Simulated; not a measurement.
# Ge2Ce2Cu2, RPBE: a self-consistent calculation at fixed positions

Program: an electronic-structure code (development build), plane waves with its own PAW datasets. The cell matches entry 7221499 of the Crystallography Open Database, at 1.029 times its volume per atom.

## Input

Lengths are in Å, energies in eV and positions fractional. Keys for the starting density, mixing and convergence are left out.

```yaml
crystal:
  lattice:
    - [2.165784, 3.751246, 0.0]
    - [-2.165784, 3.751246, 0.0]
    - [0.0, 0.0, 7.963701]
  atoms:
    - { symbol: Ge, position: [0.3333, 0.3334, 0.25] }
    - { symbol: Ge, position: [0.6666, 0.6667, 0.75] }
    - { symbol: Ce, position: [0.0, 0.0, 0.0] }
    - { symbol: Ce, position: [0.0, 0.0, 0.5] }
    - { symbol: Cu, position: [0.3333, 0.3334, 0.75] }
    - { symbol: Cu, position: [0.6666, 0.6667, 0.25] }
kpoints:
  mp_grid: { grid: [5, 5, 3], shift: [0.0, 0.0, 0.0] }
magnetization:
  spin_polarized: false
scf:
  occupations: { method: fermi_dirac, width: 0.0133 }
  lower_state_search: "off"
hamiltonian:
  pseudopotentials: { kind: paw }
  xc: rpbe
basis:
  ecutwfc: 420
```

## Result

- Free energy: -35036.1974 eV per cell, -5839.3662 eV per atom (its zero depends on the PAW datasets)
- Energy extrapolated to zero smearing: -35036.1892 eV per cell
- Valence electrons: 90
- k-points at the start of the run: 18
- Spin: not polarised

Electrons near each atom are the smooth valence density's integral over a sphere (radii in Å: Ge 1.40, Ce 1.40, Cu 1.40). The spheres may overlap, only waves up to 11 Å⁻¹ are summed, and the values aren't ionic charges.

| Atom | Electrons |
|---|---|
| Ge 1 | 13.06 |
| Ge 2 | 13.06 |
| Ce 3 | 9.36 |
| Ce 4 | 9.36 |
| Cu 5 | 18.58 |
| Cu 6 | 18.58 |

Long-wave Fourier components of the smooth valence density, as its integral over the cell times exp(-iG·r), in electrons:

| h k l | d, Å | Re | Im |
|---|---|---|---|
| 0 0 2 | 3.982 | -41.2 | 0.00 |
| 0 1 0 | 3.751 | -14.3 | 0.01 |
| 1 0 0 | 3.751 | -14.3 | -0.01 |
| 1 1 0 | 3.751 | -14.3 | 0.00 |
| 0 1 1 | 3.394 | 8.56 | 0.00 |
| 0 1 -1 | 3.394 | -8.56 | 0.00 |
| 1 0 1 | 3.394 | 8.56 | 0.00 |
| 1 0 -1 | 3.394 | -8.56 | 0.00 |
| 1 1 1 | 3.394 | -8.56 | 0.00 |
| 1 1 -1 | 3.394 | 8.56 | 0.00 |
| 0 1 2 | 2.730 | 30.6 | -0.01 |
| 0 1 -2 | 2.730 | 30.6 | -0.01 |
| 1 0 2 | 2.730 | 30.6 | 0.01 |
| 1 0 -2 | 2.730 | 30.6 | 0.01 |

This state isn't known to be the ground state.
